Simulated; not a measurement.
# In2Be2Na2, PBE: a self-consistent calculation at fixed positions

Program: an electronic-structure code (development build), plane waves with its own PAW datasets. The cell is a known structure type with other elements put in, then strained and with its atoms displaced. It was generated, and needn't be a real material.

## Input

Lengths are in Å, energies in eV and positions fractional. Keys for the starting density, mixing and convergence are left out.

```yaml
crystal:
  lattice:
    - [4.183621, -0.094887, -0.109357]
    - [-2.173985, 3.459281, -0.065441]
    - [-0.245948, -0.311946, 9.432598]
  atoms:
    - { symbol: In, position: [0.341739, 0.670633, 0.264559] }
    - { symbol: In, position: [0.645157, 0.321831, 0.750415] }
    - { symbol: Be, position: [0.275288, 0.652198, 0.744937] }
    - { symbol: Be, position: [0.703498, 0.332785, 0.266016] }
    - { symbol: Na, position: [0.010513, 0.02943, 0.01967] }
    - { symbol: Na, position: [0.978444, 0.978848, 0.48767] }
kpoints:
  mp_grid: { grid: [5, 5, 2], shift: [0.5, 0.0, 0.5] }
magnetization:
  spin_polarized: false
scf:
  occupations: { method: gaussian, width: 0.0208 }
  lower_state_search: "off"
hamiltonian:
  pseudopotentials: { kind: paw }
  xc: pbe
basis:
  ecutwfc: 420
```

## Result

- Free energy: -14351.0272 eV per cell, -2391.8379 eV per atom (its zero depends on the PAW datasets)
- Energy extrapolated to zero smearing: -14351.0265 eV per cell
- Valence electrons: 48
- k-points at the start of the run: 25
- Spin: not polarised

Electrons near each atom are the smooth valence density's integral over a sphere (radii in Å: In 1.40, Be 1.31, Na 1.40). The spheres may overlap, only waves up to 11 Å⁻¹ are summed, and the values aren't ionic charges.

| Atom | Electrons |
|---|---|
| In 1 | 11.68 |
| In 2 | 11.64 |
| Be 3 | 1.88 |
| Be 4 | 1.92 |
| Na 5 | 8.24 |
| Na 6 | 8.30 |

Long-wave Fourier components of the smooth valence density, as its integral over the cell times exp(-iG·r), in electrons:

| h k l | d, Å | Re | Im |
|---|---|---|---|
| 0 0 1 | 9.405 | -1.37 | -1.67 |
| 0 0 2 | 4.703 | -7.59 | 1.39 |
| 1 -1 0 | 3.640 | 4.92 | 0.70 |
| 1 0 0 | 3.483 | 3.89 | 0.07 |
| 1 -1 -1 | 3.406 | -13.5 | 1.32 |
| 0 1 0 | 3.403 | 5.38 | -0.58 |
| 1 -1 1 | 3.383 | 14.1 | -1.01 |
| 1 0 -1 | 3.357 | 12.4 | 1.06 |
| 0 1 -1 | 3.274 | -12.8 | -1.70 |
| 1 0 1 | 3.183 | -11.2 | -2.60 |
| 0 0 3 | 3.135 | 2.03 | -4.34 |
| 0 1 1 | 3.131 | 13.0 | -3.80 |
| 1 0 -2 | 2.915 | 20.6 | 2.08 |
| 1 -1 -2 | 2.893 | 20.9 | 2.28 |

This state isn't known to be the ground state.
